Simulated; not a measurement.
# YBa2Cu4O8, PBE +U: a self-consistent calculation at fixed positions

Program: an electronic-structure code (development build), plane waves with its own PAW datasets. The cell matches entry 1000031 of the Crystallography Open Database, at 1.024 times its volume per atom.

## Input

Lengths are in Å, energies in eV and positions fractional. Keys for the starting density, mixing and convergence are left out.

```yaml
crystal:
  lattice:
    - [-3.87068833, 0.0, 0.0]
    - [0.0, -1.95076563, 13.72354652]
    - [0.0, 1.95076563, 13.72354652]
  atoms:
    - { symbol: "Y", position: [0.5, 0.5, 0.5] }
    - { symbol: Ba, position: [0.5, 0.63502, 0.63502] }
    - { symbol: Ba, position: [0.5, 0.36498, 0.36498] }
    - { symbol: Cu, position: [0.0, 0.21296, 0.21296] }
    - { symbol: Cu, position: [0.0, 0.78704, 0.78704] }
    - { symbol: Cu, position: [0.0, 0.06138, 0.06138] }
    - { symbol: Cu, position: [0.0, 0.93862, 0.93862] }
    - { symbol: O, position: [0.0, 0.14562, 0.14562] }
    - { symbol: O, position: [0.0, 0.85438, 0.85438] }
    - { symbol: O, position: [0.5, 0.05253, 0.05253] }
    - { symbol: O, position: [0.5, 0.94747, 0.94747] }
    - { symbol: O, position: [0.0, 0.55214, 0.55214] }
    - { symbol: O, position: [0.0, 0.44786, 0.44786] }
    - { symbol: O, position: [0.0, 0.71822, 0.71822] }
    - { symbol: O, position: [0.0, 0.28178, 0.28178] }
kpoints:
  mp_grid: { grid: [5, 5, 5], shift: [0.0, 0.0, 0.0] }
magnetization:
  spin_polarized: true
scf:
  occupations: { method: fermi_dirac, width: 0.0319 }
hamiltonian:
  pseudopotentials: { kind: paw }
  xc: pbe
  hubbard:
    projectors: all-electron-ortho-atomic
    sites:
      - { species: Cu, l: d, u_eff: 5.53 }
      - { species: O, l: p, u_eff: 5.14 }
basis:
  ecutwfc: 420
```

## Result

- Free energy: -46774.4174 eV per cell, -3118.2945 eV per atom (its zero depends on the PAW datasets)
- Energy extrapolated to zero smearing: -46774.4129 eV per cell
- Valence electrons: 155
- k-points at the start of the run: 63 (the crystal's symmetry wasn't imposed)
- Spin: collinear
- Total spin moment of the cell: about 0.0 μB

Electrons near each atom are the smooth valence density's integral over a sphere (radii in Å: Y 1.40, Ba 1.40, Cu 1.40, O 0.95). The spheres may overlap, only waves up to 11 Å⁻¹ are summed, and the values aren't ionic charges. The spin moments are the program's own, from other spheres that don't overlap.

| Atom | Electrons | Spin moment, μB |
|---|---|---|
| Y 1 | 8.83 | 0.00 |
| Ba 2 | 7.35 | 0.00 |
| Ba 3 | 7.35 | 0.00 |
| Cu 4 | 19.25 | -0.51 |
| Cu 5 | 19.25 | 0.51 |
| Cu 6 | 18.99 | 0.68 |
| Cu 7 | 18.99 | -0.68 |
| O 8 | 5.70 | -0.03 |
| O 9 | 5.70 | 0.03 |
| O 10 | 5.77 | 0.10 |
| O 11 | 5.77 | -0.10 |
| O 12 | 5.77 | 0.10 |
| O 13 | 5.77 | -0.10 |
| O 14 | 5.71 | -0.03 |
| O 15 | 5.71 | 0.03 |

Long-wave Fourier components of the smooth valence density, as its integral over the cell times exp(-iG·r), in electrons:

| h k l | d, Å | Re | Im |
|---|---|---|---|
| 0 1 1 | 13.723 | 6.36 | 0.00 |
| 0 2 2 | 6.862 | 19.9 | 0.00 |
| 0 3 3 | 4.574 | -21.0 | 0.00 |
| 1 0 0 | 3.871 | 67.3 | 0.00 |
| 0 0 1 | 3.863 | 27.5 | 0.00 |
| 0 1 0 | 3.863 | 27.5 | 0.00 |
| 1 1 1 | 3.725 | -22.8 | 0.00 |
| 1 -1 -1 | 3.725 | -22.8 | 0.00 |
| 0 1 2 | 3.589 | -9.82 | 0.00 |
| 0 2 1 | 3.589 | -9.82 | 0.00 |
| 0 4 4 | 3.431 | -37.8 | 0.00 |
| 1 2 2 | 3.371 | 19.3 | 0.00 |
| 1 -2 -2 | 3.371 | 19.3 | 0.00 |
| 0 2 3 | 3.180 | 5.23 | 0.00 |

This state isn't known to be the ground state.
